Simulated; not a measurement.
# Cu2FeSnS4, r2SCAN: a self-consistent calculation at fixed positions

Program: an electronic-structure code (development build), plane waves with its own PAW datasets. The cell is a known structure type with other elements put in, then strained and with its atoms displaced. It was generated, and needn't be a real material.

## Input

Lengths are in Å, energies in eV and positions fractional. Keys for the starting density, mixing and convergence are left out.

```yaml
crystal:
  lattice:
    - [-0.080063, 5.26756, 0.092729]
    - [5.429478, -0.080063, 0.143043]
    - [2.533544, 2.502238, -5.191174]
  atoms:
    - { symbol: Cu, position: [0.749132, 0.247783, 0.492388] }
    - { symbol: Cu, position: [0.244143, 0.764888, 0.50406] }
    - { symbol: Fe, position: [0.006514, 0.99883, 0.987351] }
    - { symbol: Sn, position: [0.507491, 0.508248, 0.9909] }
    - { symbol: S, position: [0.137526, 0.128368, 0.246988] }
    - { symbol: S, position: [0.87649, 0.379761, 0.749753] }
    - { symbol: S, position: [0.603408, 0.624605, 0.24162] }
    - { symbol: S, position: [0.388022, 0.867244, 0.743215] }
kpoints:
  mp_grid: { grid: [4, 4, 4], shift: [0.5, 0.5, 0.5] }
magnetization:
  spin_polarized: false
scf:
  occupations: { method: gaussian, width: 0.0337 }
  lower_state_search: "off"
hamiltonian:
  pseudopotentials: { kind: paw }
  xc: r2scan
basis:
  ecutwfc: 500
```

## Result

- Free energy: -27410.2299 eV per cell, -3426.2787 eV per atom (its zero depends on the PAW datasets)
- Energy extrapolated to zero smearing: -27410.2275 eV per cell
- Valence electrons: 92
- k-points at the start of the run: 32
- Spin: not polarised

Electrons near each atom are the smooth valence density's integral over a sphere (radii in Å: Cu 1.40, Fe 1.40, Sn 1.40, S 1.32). The spheres may overlap, only waves up to 11 Å⁻¹ are summed, and the values aren't ionic charges.

| Atom | Electrons |
|---|---|
| Cu 1 | 18.64 |
| Cu 2 | 18.84 |
| Fe 3 | 15.53 |
| Sn 4 | 12.88 |
| S 5 | 5.53 |
| S 6 | 5.56 |
| S 7 | 5.67 |
| S 8 | 5.66 |

Long-wave Fourier components of the smooth valence density, as the integral over the cell of the density times exp(-iG·r), in electrons:

| h k l | d, Å | Re | Im |
|---|---|---|---|
| 0 0 1 | 5.301 | -8.97 | 1.35 |
| 0 1 0 | 4.936 | 4.43 | 0.77 |
| 1 0 0 | 4.783 | 2.62 | -0.46 |
| 0 1 1 | 4.725 | -0.65 | 0.98 |
| 1 0 1 | 4.648 | 2.79 | 1.03 |
| 1 -1 0 | 3.837 | -9.49 | -1.82 |
| 1 1 1 | 3.719 | -9.42 | -0.09 |
| 1 1 0 | 3.138 | 49.7 | -13.1 |
| 1 -1 1 | 3.126 | 49.8 | -8.25 |
| 1 -1 -1 | 3.091 | 49.5 | 10.6 |
| 0 1 -1 | 3.036 | 2.92 | 0.21 |
| 1 0 -1 | 2.984 | 2.31 | -0.65 |
| 1 1 2 | 2.959 | 47.5 | 11.8 |
| 0 1 2 | 2.890 | 7.37 | 1.13 |

This state isn't known to be the ground state. Spin polarisation was switched off, and a magnetic state may lie much lower.
